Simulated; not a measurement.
# RuSr2H6, r2SCAN: a self-consistent calculation at fixed positions

Program: an electronic-structure code (development build), plane waves with its own PAW datasets. The cell matches entry 1541263 of the Crystallography Open Database, at 1.025 times its volume per atom.

## Input

Lengths are in Å, energies in eV and positions fractional. Keys for the starting density, mixing and convergence are left out.

```yaml
crystal:
  lattice:
    - [0.0, 3.831753, 3.831753]
    - [3.831753, 0.0, 3.831753]
    - [3.831753, 3.831753, 0.0]
  atoms:
    - { symbol: Ru, position: [0.0, 0.0, 0.0] }
    - { symbol: Sr, position: [0.25, 0.25, 0.25] }
    - { symbol: Sr, position: [0.75, 0.75, 0.75] }
    - { symbol: H, position: [0.777, 0.223, 0.223] }
    - { symbol: H, position: [0.223, 0.777, 0.223] }
    - { symbol: H, position: [0.223, 0.777, 0.777] }
    - { symbol: H, position: [0.777, 0.223, 0.777] }
    - { symbol: H, position: [0.223, 0.223, 0.777] }
    - { symbol: H, position: [0.777, 0.777, 0.223] }
kpoints:
  mp_grid: { grid: [4, 4, 4], shift: [0.0, 0.0, 0.0] }
magnetization:
  spin_polarized: false
scf:
  occupations: { method: methfessel_paxton, width: 0.045 }
  lower_state_search: "off"
hamiltonian:
  pseudopotentials: { kind: paw }
  xc: r2scan
basis:
  ecutwfc: 500
```

## Result

- Free energy: -13102.9106 eV per cell, -1455.8790 eV per atom (its zero depends on the PAW datasets)
- Energy extrapolated to zero smearing: -13102.9106 eV per cell
- Valence electrons: 42
- k-points at the start of the run: 8
- Spin: not polarised

Electrons near each atom are the smooth valence density's integral over a sphere (radii in Å: Ru 1.40, Sr 1.40, H 0.66). The spheres may overlap, only waves up to 11 Å⁻¹ are summed, and the values aren't ionic charges.

| Atom | Electrons |
|---|---|
| Ru 1 | 15.68 |
| Sr 2 | 8.00 |
| Sr 3 | 8.00 |
| H 4 | 0.70 |
| H 5 | 0.70 |
| H 6 | 0.70 |
| H 7 | 0.70 |
| H 8 | 0.70 |
| H 9 | 0.70 |

Long-wave Fourier components of the smooth valence density, as its integral over the cell times exp(-iG·r), in electrons:

| h k l | d, Å | Re | Im |
|---|---|---|---|
| 1 1 1 | 4.425 | 13.6 | 0.00 |
| 0 1 0 | 4.425 | 13.6 | 0.00 |
| 1 0 0 | 4.425 | 13.6 | 0.00 |
| 0 0 1 | 4.425 | 13.6 | 0.00 |
| 0 1 1 | 3.832 | 1.63 | 0.00 |
| 1 0 1 | 3.832 | 1.63 | 0.00 |
| 1 1 0 | 3.832 | 1.63 | 0.00 |
| 0 1 -1 | 2.709 | 15.6 | 0.00 |
| 1 0 -1 | 2.709 | 15.6 | 0.00 |
| 1 1 2 | 2.709 | 15.6 | 0.00 |
| 1 2 1 | 2.709 | 15.6 | 0.00 |
| 1 -1 0 | 2.709 | 15.6 | 0.00 |
| 2 1 1 | 2.709 | 15.6 | 0.00 |
| 0 1 2 | 2.311 | 6.83 | 0.00 |

This state isn't known to be the ground state.
